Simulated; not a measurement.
# Pt4Na2, a composed functional: a self-consistent calculation at fixed positions

Program: an electronic-structure code (development build), plane waves with its own PAW datasets. The cell is strained, with displaced atoms. It was generated, and needn't be a real material.

## Input

Lengths are in Å, energies in eV and positions fractional. Keys for the starting density, mixing and convergence are left out.

```yaml
crystal:
  lattice:
    - [-0.123097, 3.832361, 3.823119]
    - [3.766585, -0.047891, 3.747913]
    - [3.665688, 3.656258, 0.053006]
  atoms:
    - { symbol: Pt, position: [0.491831, 0.567866, 0.481869] }
    - { symbol: Pt, position: [0.029264, 0.408382, 0.553788] }
    - { symbol: Pt, position: [0.527476, 0.495284, 0.003827] }
    - { symbol: Pt, position: [0.517779, 0.005006, 0.458151] }
    - { symbol: Na, position: [0.109714, 0.197187, 0.194857] }
    - { symbol: Na, position: [0.832003, 0.891614, 0.947869] }
kpoints:
  mp_grid: { grid: [2, 3, 3], shift: [0, 0, 0] }
magnetization:
  spin_polarized: false
scf:
  occupations: { method: gaussian, width: 0.0511 }
hamiltonian:
  pseudopotentials: { kind: paw }
  xc:
    exchange: hjs_pbesol
    correlation: pbesol
    exx: { coeff: 0.256, omega: 0.205 }
basis:
  ecutwfc: 420
```

## Result

The hybrid ran on the mesh above. Its free energy and density were then corrected to a 4×4×4 mesh, by adding the change that a PBEsol run showed between the two meshes.

- Free energy: -52648.7391 eV per cell, -8774.7898 eV per atom (its zero depends on the PAW datasets)
- Valence electrons: 90
- k-points at the start of the run: 10
- Spin: not polarised

Electrons near each atom are the smooth valence density's integral over a sphere (radii in Å: Pt 1.40, Na 1.40). The spheres may overlap, only waves up to 11 Å⁻¹ are summed, and the values aren't ionic charges.

| Atom | Electrons |
|---|---|
| Pt 1 | 17.22 |
| Pt 2 | 17.09 |
| Pt 3 | 17.19 |
| Pt 4 | 17.33 |
| Na 5 | 8.63 |
| Na 6 | 8.54 |

Long-wave Fourier components of the smooth valence density, as its integral over the cell times exp(-iG·r), in electrons:

| h k l | d, Å | Re | Im |
|---|---|---|---|
| 1 0 0 | 4.494 | -18.7 | 2.50 |
| 0 1 0 | 4.377 | -16.2 | -5.13 |
| 1 1 1 | 4.304 | 16.9 | 10.5 |
| 0 0 1 | 4.223 | -16.6 | -5.59 |
| 0 1 1 | 3.773 | -2.40 | -2.37 |
| 1 0 1 | 3.762 | 0.53 | 13.4 |
| 1 1 0 | 3.757 | -3.68 | -9.33 |
| 1 -1 0 | 2.746 | 12.7 | 15.9 |
| 2 1 1 | 2.704 | -10.8 | 4.01 |
| 1 0 -1 | 2.668 | 9.47 | 3.28 |
| 1 2 1 | 2.656 | -7.91 | -1.17 |
| 0 1 -1 | 2.615 | 7.45 | 6.88 |
| 1 1 2 | 2.588 | -5.65 | 6.05 |
| 2 0 1 | 2.329 | -24.2 | 1.06 |

This state isn't known to be the ground state.
